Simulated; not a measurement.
# VO2Na, a composed functional: a self-consistent calculation at fixed positions

Program: an electronic-structure code (development build), plane waves with its own PAW datasets. The cell is a known structure type with other elements put in, at an estimated volume. It was generated, and needn't be a real material.

## Input

Lengths are in Å, energies in eV and positions fractional. Keys for the starting density, mixing and convergence are left out.

```yaml
crystal:
  lattice:
    - [1.481089, 2.56532, 0.0]
    - [-1.481089, 2.56532, 0.0]
    - [0.0, -1.71021, 6.202929]
  atoms:
    - { symbol: V, position: [0.0, 0.0, 0.0] }
    - { symbol: O, position: [0.61, 0.61, 0.83] }
    - { symbol: Na, position: [0.83, 0.83, 0.49] }
    - { symbol: O, position: [0.4, 0.4, 0.2] }
kpoints:
  mp_grid: { grid: [7, 7, 3], shift: [0.5, 0.5, 0.5] }
magnetization:
  spin_polarized: false
scf:
  occupations: { method: fermi_dirac, width: 0.0119 }
  lower_state_search: "off"
hamiltonian:
  pseudopotentials: { kind: paw }
  xc: { exchange: { b88: 0.88, slater: 0.12 }, correlation: lyp }
basis:
  ecutwfc: 420
```

## Result

- Free energy: -5531.1027 eV per cell, -1382.7757 eV per atom (its zero depends on the PAW datasets)
- Energy extrapolated to zero smearing: -5531.1015 eV per cell
- Valence electrons: 34
- k-points at the start of the run: 44
- Spin: not polarised

Electrons near each atom are the smooth valence density's integral over a sphere (radii in Å: V 1.40, O 0.95, Na 1.40). The spheres may overlap, only waves up to 11 Å⁻¹ are summed, and the values aren't ionic charges.

| Atom | Electrons |
|---|---|
| V 1 | 12.67 |
| O 2 | 5.71 |
| Na 3 | 8.31 |
| O 4 | 5.66 |

Long-wave Fourier components of the smooth valence density, as the integral over the cell of the density times exp(-iG·r), in electrons:

| h k l | d, Å | Re | Im |
|---|---|---|---|
| 0 0 1 | 6.203 | 7.81 | -0.97 |
| 0 0 2 | 3.102 | 8.76 | 2.07 |
| 0 1 0 | 2.541 | 3.97 | 5.64 |
| 1 0 0 | 2.541 | 3.97 | 5.64 |
| 1 1 -1 | 2.541 | 3.97 | -5.64 |
| 0 1 -1 | 2.473 | 5.81 | -5.05 |
| 1 0 -1 | 2.473 | 5.81 | -5.05 |
| 1 1 0 | 2.473 | 5.81 | 5.05 |
| 0 1 1 | 2.246 | -2.01 | -4.47 |
| 1 0 1 | 2.246 | -2.01 | -4.47 |
| 1 1 -2 | 2.246 | -2.00 | 4.47 |
| 0 1 -2 | 2.112 | 15.6 | 5.51 |
| 1 0 -2 | 2.112 | 15.6 | 5.51 |
| 1 1 1 | 2.112 | 15.6 | -5.51 |

This state isn't known to be the ground state.
